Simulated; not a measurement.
# Cl12Y4, r2SCAN: a self-consistent calculation at fixed positions

Program: an electronic-structure code (development build), plane waves with its own PAW datasets. The cell is a slab in vacuum. It was generated, and needn't be a real material.

## Input

Lengths are in Å, energies in eV and positions fractional. Keys for the starting density, mixing and convergence are left out.

```yaml
crystal:
  lattice:
    - [6.913293, 0.0, 0.0]
    - [1.24493, -6.284542, 0.0]
    - [0.0, 0.0, 27.98428811]
  atoms:
    - { symbol: Cl, position: [0.079102, 0.807951, 0.33202793] }
    - { symbol: Cl, position: [0.525521, 0.081437, 0.53785148] }
    - { symbol: Cl, position: [0.344266, 0.476561, 0.45287957] }
    - { symbol: Cl, position: [0.782116, 0.742766, 0.65780273] }
    - { symbol: "Y", position: [0.70935, 0.227555, 0.46323008] }
    - { symbol: "Y", position: [0.148758, 0.497389, 0.66883951] }
    - { symbol: "Y", position: [0.727711, 0.048906, 0.32743503] }
    - { symbol: "Y", position: [0.162213, 0.321203, 0.53085938] }
    - { symbol: Cl, position: [0.382699, 0.260848, 0.30374187] }
    - { symbol: Cl, position: [0.823043, 0.526366, 0.50598584] }
    - { symbol: Cl, position: [0.588819, 0.922722, 0.41383751] }
    - { symbol: Cl, position: [0.05002, 0.209306, 0.61585168] }
    - { symbol: Cl, position: [0.063728, 0.012013, 0.48788794] }
    - { symbol: Cl, position: [0.474974, 0.316099, 0.69625813] }
    - { symbol: Cl, position: [0.826552, 0.351842, 0.37560251] }
    - { symbol: Cl, position: [0.256383, 0.614361, 0.57476022] }
kpoints:
  mp_grid: { grid: [3, 3, 1], shift: [0.5, 0.5, 0.0] }
magnetization:
  spin_polarized: false
scf:
  occupations: { method: fermi_dirac }
  lower_state_search: "off"
hamiltonian:
  pseudopotentials: { kind: paw }
  xc: r2scan
efield:
  axis: 3
  dipole_correction: true
basis:
  ecutwfc: 500
```

## Result

- Free energy: -28477.9323 eV per cell, -1779.8708 eV per atom (its zero depends on the PAW datasets)
- Energy extrapolated to zero smearing: -28477.9323 eV per cell
- Valence electrons: 128
- k-points at the start of the run: 5
- Spin: not polarised

Electrons near each atom are the smooth valence density's integral over a sphere (radii in Å: Cl 1.28, Y 1.40). The spheres may overlap, only waves up to 11 Å⁻¹ are summed, and the values aren't ionic charges.

| Atom | Electrons |
|---|---|
| Cl 1 | 6.19 |
| Cl 2 | 6.25 |
| Cl 3 | 6.23 |
| Cl 4 | 6.17 |
| Y 5 | 8.75 |
| Y 6 | 8.71 |
| Y 7 | 8.69 |
| Y 8 | 8.89 |
| Cl 9 | 6.20 |
| Cl 10 | 6.32 |
| Cl 11 | 6.23 |
| Cl 12 | 6.27 |
| Cl 13 | 6.29 |
| Cl 14 | 6.23 |
| Cl 15 | 6.25 |
| Cl 16 | 6.28 |

Long-wave Fourier components of the smooth valence density, as its integral over the cell times exp(-iG·r), in electrons:

| h k l | d, Å | Re | Im |
|---|---|---|---|
| 0 0 1 | 27.984 | -93.0 | -2.16 |
| 0 0 2 | 13.992 | 24.2 | 1.83 |
| 0 0 3 | 9.328 | 13.8 | 0.16 |
| 0 0 4 | 6.996 | 0.05 | -0.93 |
| 1 0 0 | 6.782 | 4.21 | 0.15 |
| 1 0 1 | 6.591 | 8.41 | 4.72 |
| 1 0 -1 | 6.591 | -18.3 | -5.99 |
| 0 1 0 | 6.285 | -5.87 | -26.3 |
| 0 1 1 | 6.132 | 1.54 | 1.47 |
| 0 1 -1 | 6.132 | 7.07 | 38.4 |
| 1 0 2 | 6.103 | -16.3 | -9.05 |
| 1 0 -2 | 6.103 | 23.4 | 9.31 |
| 0 1 2 | 5.733 | 1.40 | 8.63 |
| 0 1 -2 | 5.733 | -4.38 | -26.9 |

This state isn't known to be the ground state.
